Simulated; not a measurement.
# Ge2Pr2Sn8, a composed functional: a self-consistent calculation at fixed positions

Program: an electronic-structure code (development build), plane waves with its own PAW datasets. The cell is disordered. It was generated, and needn't be a real material.

## Input

Lengths are in Å, energies in eV and positions fractional. Keys for the starting density, mixing and convergence are left out.

```yaml
crystal:
  lattice:
    - [7.8286, 0.749603, 0.849841]
    - [-0.454953, 5.992324, 1.033874]
    - [0.514611, 1.30391, 7.25761]
  atoms:
    - { symbol: Ge, position: [0.645303, 0.700442, 0.697601] }
    - { symbol: Ge, position: [0.506388, 0.278724, 0.006522] }
    - { symbol: Pr, position: [0.965852, 0.175616, 0.358636] }
    - { symbol: Pr, position: [0.307189, 0.99964, 0.653668] }
    - { symbol: Sn, position: [0.829791, 0.287259, 0.771517] }
    - { symbol: Sn, position: [0.080832, 0.511165, 0.897656] }
    - { symbol: Sn, position: [0.601348, 0.417513, 0.487998] }
    - { symbol: Sn, position: [0.109385, 0.605865, 0.478919] }
    - { symbol: Sn, position: [0.989422, 0.903999, 0.036533] }
    - { symbol: Sn, position: [0.353466, 0.833063, 0.118163] }
    - { symbol: Sn, position: [0.69132, 0.620503, 0.071256] }
    - { symbol: Sn, position: [0.62023, 0.92497, 0.308048] }
kpoints:
  mp_grid: { grid: [3, 3, 3], shift: [0.5, 0.5, 0.5] }
magnetization:
  spin_polarized: false
scf:
  occupations: { method: fermi_dirac, width: 0.057 }
  lower_state_search: "off"
hamiltonian:
  pseudopotentials: { kind: paw }
  xc: { exchange: pbe, correlation: pbe }
basis:
  ecutwfc: 420
```

## Result

- Free energy: -70649.8900 eV per cell, -5887.4908 eV per atom (its zero depends on the PAW datasets)
- Energy extrapolated to zero smearing: -70649.6635 eV per cell
- Valence electrons: 166
- k-points at the start of the run: 14
- Spin: not polarised

Electrons near each atom are the smooth valence density's integral over a sphere (radii in Å: Ge 1.40, Pr 1.40, Sn 1.40). The spheres may overlap, only waves up to 11 Å⁻¹ are summed, and the values aren't ionic charges.

| Atom | Electrons |
|---|---|
| Ge 1 | 12.89 |
| Ge 2 | 12.77 |
| Pr 3 | 10.41 |
| Pr 4 | 10.40 |
| Sn 5 | 12.33 |
| Sn 6 | 12.26 |
| Sn 7 | 12.33 |
| Sn 8 | 12.25 |
| Sn 9 | 12.31 |
| Sn 10 | 12.26 |
| Sn 11 | 12.37 |
| Sn 12 | 12.36 |

Long-wave Fourier components of the smooth valence density, as its integral over the cell times exp(-iG·r), in electrons:

| h k l | d, Å | Re | Im |
|---|---|---|---|
| 1 0 0 | 7.761 | -6.12 | 18.6 |
| 0 0 1 | 6.839 | 10.6 | 1.18 |
| 0 1 0 | 5.744 | -8.14 | 11.9 |
| 1 0 1 | 5.695 | -0.34 | 5.47 |
| 0 1 1 | 5.369 | 12.0 | -12.1 |
| 1 0 -1 | 4.708 | 2.19 | -6.77 |
| 1 1 1 | 4.692 | 9.11 | 2.62 |
| 1 -1 0 | 4.681 | -10.4 | -8.14 |
| 1 1 0 | 4.555 | 3.98 | -15.1 |
| 1 -1 -1 | 4.183 | -2.44 | -7.42 |
| 2 0 0 | 3.881 | 14.5 | -28.1 |
| 0 1 -1 | 3.816 | -5.17 | 20.3 |
| 2 0 1 | 3.689 | 7.98 | 3.59 |
| 1 -1 1 | 3.607 | 13.4 | -14.3 |

This state isn't known to be the ground state.
